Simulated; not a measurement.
# P2SnMg, a composed functional: a self-consistent calculation at fixed positions

Program: an electronic-structure code (development build), plane waves with its own PAW datasets. The cell is a known structure type with other elements put in, then strained and with its atoms displaced. It was generated, and needn't be a real material.

## Input

Lengths are in Å, energies in eV and positions fractional. Keys for the starting density, mixing and convergence are left out.

```yaml
crystal:
  lattice:
    - [0.029886, 3.488596, 3.536961]
    - [3.471872, 0.066093, 3.500754]
    - [3.61535, 3.595867, -0.077385]
  atoms:
    - { symbol: P, position: [0.275788, 0.209398, 0.309702] }
    - { symbol: P, position: [0.783934, 0.741512, 0.729756] }
    - { symbol: Sn, position: [0.98254, 0.986556, 0.018003] }
    - { symbol: Mg, position: [0.490906, 0.498005, 0.447094] }
kpoints:
  mp_grid: { grid: [5, 5, 4], shift: [0.5, 0.5, 0.0] }
magnetization:
  spin_polarized: false
scf:
  occupations: { method: fermi_dirac }
  lower_state_search: "off"
hamiltonian:
  pseudopotentials: { kind: paw }
  xc: { exchange: r2scan, correlation: pbesol }
basis:
  ecutwfc: 500
```

## Result

- Free energy: -9498.1157 eV per cell, -2374.5289 eV per atom (its zero depends on the PAW datasets)
- Energy extrapolated to zero smearing: -9498.0665 eV per cell
- Valence electrons: 34
- k-points at the start of the run: 51
- Spin: not polarised

Electrons near each atom are the smooth valence density's integral over a sphere (radii in Å: P 1.39, Sn 1.40, Mg 1.40). The spheres may overlap, only waves up to 11 Å⁻¹ are summed, and the values aren't ionic charges.

| Atom | Electrons |
|---|---|
| P 1 | 4.27 |
| P 2 | 4.22 |
| Sn 3 | 12.02 |
| Mg 4 | 8.72 |

Long-wave Fourier components of the smooth valence density, as its integral over the cell times exp(-iG·r), in electrons:

| h k l | d, Å | Re | Im |
|---|---|---|---|
| 0 0 1 | 4.204 | 1.11 | -3.62 |
| 1 1 1 | 4.085 | 3.49 | -2.47 |
| 1 0 0 | 4.036 | 2.21 | 0.55 |
| 0 1 0 | 3.982 | 2.63 | 0.84 |
| 1 1 0 | 3.556 | 11.7 | 2.50 |
| 0 1 1 | 3.524 | 11.4 | 2.15 |
| 1 0 1 | 3.506 | 11.6 | 4.33 |
| 1 1 2 | 2.549 | 13.8 | 3.60 |
| 1 0 -1 | 2.544 | 15.2 | -0.38 |
| 0 1 -1 | 2.510 | 14.8 | -0.16 |
| 2 1 1 | 2.484 | 14.2 | 3.48 |
| 1 2 1 | 2.465 | 14.3 | 3.68 |
| 1 -1 0 | 2.427 | 14.6 | -0.14 |
| 0 1 2 | 2.176 | 1.45 | -4.65 |

This state isn't known to be the ground state.
